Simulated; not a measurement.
# ErBr6LiK2, r2SCAN: a self-consistent calculation at fixed positions

Program: an electronic-structure code (development build), plane waves with its own PAW datasets. The cell is a known structure type with other elements put in, then strained and with its atoms displaced. It was generated, and needn't be a real material.

## Input

Lengths are in Å, energies in eV and positions fractional. Keys for the starting density, mixing and convergence are left out.

```yaml
crystal:
  lattice:
    - [-0.063853, 7.564081, 0.026545]
    - [7.583673, -0.063853, -0.003488]
    - [3.762409, 3.731096, -5.411265]
  atoms:
    - { symbol: Er, position: [0.008476, 0.994912, 0.982766] }
    - { symbol: Br, position: [0.245893, 0.264715, 0.505957] }
    - { symbol: Br, position: [0.775587, 0.769421, 0.470388] }
    - { symbol: Li, position: [0.499275, 0.490738, 0.985503] }
    - { symbol: Br, position: [0.251697, 0.289805, 0.988784] }
    - { symbol: Br, position: [0.237374, 0.746498, 0.018384] }
    - { symbol: Br, position: [0.6879, 0.755548, 0.021119] }
    - { symbol: Br, position: [0.742654, 0.273253, 0.997611] }
    - { symbol: K, position: [0.731942, 0.254203, 0.537062] }
    - { symbol: K, position: [0.248534, 0.765314, 0.514643] }
kpoints:
  mp_grid: { grid: [3, 3, 4], shift: [0.0, 0.0, 0.5] }
magnetization:
  spin_polarized: false
scf:
  occupations: { method: methfessel_paxton, width: 0.0253 }
hamiltonian:
  pseudopotentials: { kind: paw }
  xc: r2scan
basis:
  ecutwfc: 500
```

## Result

- Free energy: -32162.0824 eV per cell, -3216.2082 eV per atom (its zero depends on the PAW datasets)
- Energy extrapolated to zero smearing: -32162.0821 eV per cell
- Valence electrons: 85
- k-points at the start of the run: 18
- Spin: not polarised

Electrons near each atom are the smooth valence density's integral over a sphere (radii in Å: Er 1.40, Br 1.40, Li 1.40, K 1.40). The spheres may overlap, only waves up to 11 Å⁻¹ are summed, and the values aren't ionic charges.

| Atom | Electrons |
|---|---|
| Er 1 | 19.96 |
| Br 2 | 6.17 |
| Br 3 | 6.16 |
| Li 4 | 2.74 |
| Br 5 | 6.15 |
| Br 6 | 6.18 |
| Br 7 | 6.13 |
| Br 8 | 6.13 |
| K 9 | 7.77 |
| K 10 | 7.77 |

Long-wave Fourier components of the smooth valence density, as its integral over the cell times exp(-iG·r), in electrons:

| h k l | d, Å | Re | Im |
|---|---|---|---|
| 1 0 0 | 6.224 | 15.1 | -1.53 |
| 0 1 1 | 6.217 | 18.1 | 2.12 |
| 0 1 0 | 6.212 | 15.3 | 0.60 |
| 1 0 1 | 6.183 | 15.1 | 0.68 |
| 0 0 1 | 5.423 | 17.8 | 2.87 |
| 1 -1 0 | 5.401 | 17.1 | -0.88 |
| 1 1 1 | 5.310 | 17.7 | 2.51 |
| 1 -1 -1 | 3.837 | 20.9 | 1.57 |
| 1 -1 1 | 3.816 | 21.9 | 0.81 |
| 1 1 0 | 3.802 | 22.6 | 0.85 |
| 0 2 1 | 3.791 | 21.9 | 2.78 |
| 1 1 2 | 3.786 | 21.2 | -0.58 |
| 2 0 1 | 3.782 | 22.8 | -4.07 |
| 1 0 -1 | 3.271 | 11.6 | -2.15 |

This state isn't known to be the ground state.
